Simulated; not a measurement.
# Mn2Rh2KF3Co, a composed functional +U: a self-consistent calculation at fixed positions

Program: an electronic-structure code (development build), plane waves with its own PAW datasets. The cell is a stack of two films. It was generated, and needn't be a real material.

## Input

Lengths are in Å, energies in eV and positions fractional. Keys for the starting density, mixing and convergence are left out.

```yaml
crystal:
  lattice:
    - [4.047608, 0.004119, 0.011422]
    - [0.004119, 3.982111, -0.001033]
    - [0.02503, -0.002263, 8.706779]
  atoms:
    - { symbol: Mn, position: [0.546965, 0.085836, 0.096384], spin: 4.5 }
    - { symbol: Rh, position: [0.031853, 0.114003, 0.301713], spin: 1.0 }
    - { symbol: Rh, position: [0.52121, 0.617754, 0.300309], spin: 1.0 }
    - { symbol: Mn, position: [0.031791, 0.580739, 0.097047], spin: 4.5 }
    - { symbol: K, position: [0.279153, 0.672101, 0.825214] }
    - { symbol: F, position: [0.291608, 0.184434, 0.583443] }
    - { symbol: F, position: [0.799975, 0.694443, 0.57552] }
    - { symbol: F, position: [0.798919, 0.180665, 0.809502] }
    - { symbol: Co, position: [0.819966, 0.18296, 0.578242], spin: 3.0 }
kpoints:
  mp_grid: { grid: [5, 5, 2], shift: [0.0, 0.0, 0.0] }
magnetization:
  spin_polarized: true
scf:
  occupations: { method: cold, width: 0.0145 }
  lower_state_search: full
hamiltonian:
  pseudopotentials: { kind: paw }
  xc: { exchange: r2scan, correlation: pbe }
  hubbard:
    projectors: all-electron-ortho-atomic
    sites:
      - { species: Co, l: d, u_eff: 6.58 }
      - { species: Mn, l: d, u_eff: 6.39 }
      - { species: Rh, l: d, u_eff: 3.29 }
basis:
  ecutwfc: 500
```

## Result

- Free energy: -29732.8940 eV per cell, -3303.6549 eV per atom (its zero depends on the PAW datasets)
- Energy extrapolated to zero smearing: -29732.8940 eV per cell
- Valence electrons: 111
- k-points at the start of the run: 26
- Spin: collinear
- Total spin moment of the cell: about 5.0 μB

Electrons near each atom are the smooth valence density's integral over a sphere (radii in Å: Mn 1.40, Rh 1.40, K 1.40, F 0.96, Co 1.39). The spheres may overlap, only waves up to 11 Å⁻¹ are summed, and the values aren't ionic charges. The spin moments are the program's own, from other spheres that don't overlap.

| Atom | Electrons | Spin moment, μB |
|---|---|---|
| Mn 1 | 14.00 | -4.58 |
| Rh 2 | 16.28 | 0.93 |
| Rh 3 | 16.20 | 0.94 |
| Mn 4 | 14.08 | 4.56 |
| K 5 | 7.91 | 0.02 |
| F 6 | 6.78 | 0.04 |
| F 7 | 6.78 | 0.04 |
| F 8 | 6.75 | 0.02 |
| Co 9 | 16.51 | 2.60 |

Long-wave Fourier components of the smooth valence density, as its integral over the cell times exp(-iG·r), in electrons:

| h k l | d, Å | Re | Im |
|---|---|---|---|
| 0 0 1 | 8.707 | -6.94 | -18.8 |
| 0 0 2 | 4.353 | -7.13 | -19.8 |
| 1 0 0 | 4.048 | 7.17 | 12.5 |
| 0 1 0 | 3.982 | 5.75 | -12.8 |
| 1 0 1 | 3.678 | -10.9 | -6.69 |
| 1 0 -1 | 3.662 | 0.74 | -13.7 |
| 0 1 -1 | 3.622 | -12.2 | 7.92 |
| 0 1 1 | 3.621 | 0.76 | 13.4 |
| 1 0 2 | 2.973 | 13.3 | 2.19 |
| 1 0 -2 | 2.956 | -7.77 | 10.7 |
| 0 1 -2 | 2.939 | 12.2 | -0.48 |
| 0 1 2 | 2.938 | -7.43 | -9.40 |
| 0 0 3 | 2.902 | 0.24 | 12.3 |
| 1 1 0 | 2.841 | 10.0 | -1.37 |

This state isn't known to be the ground state.
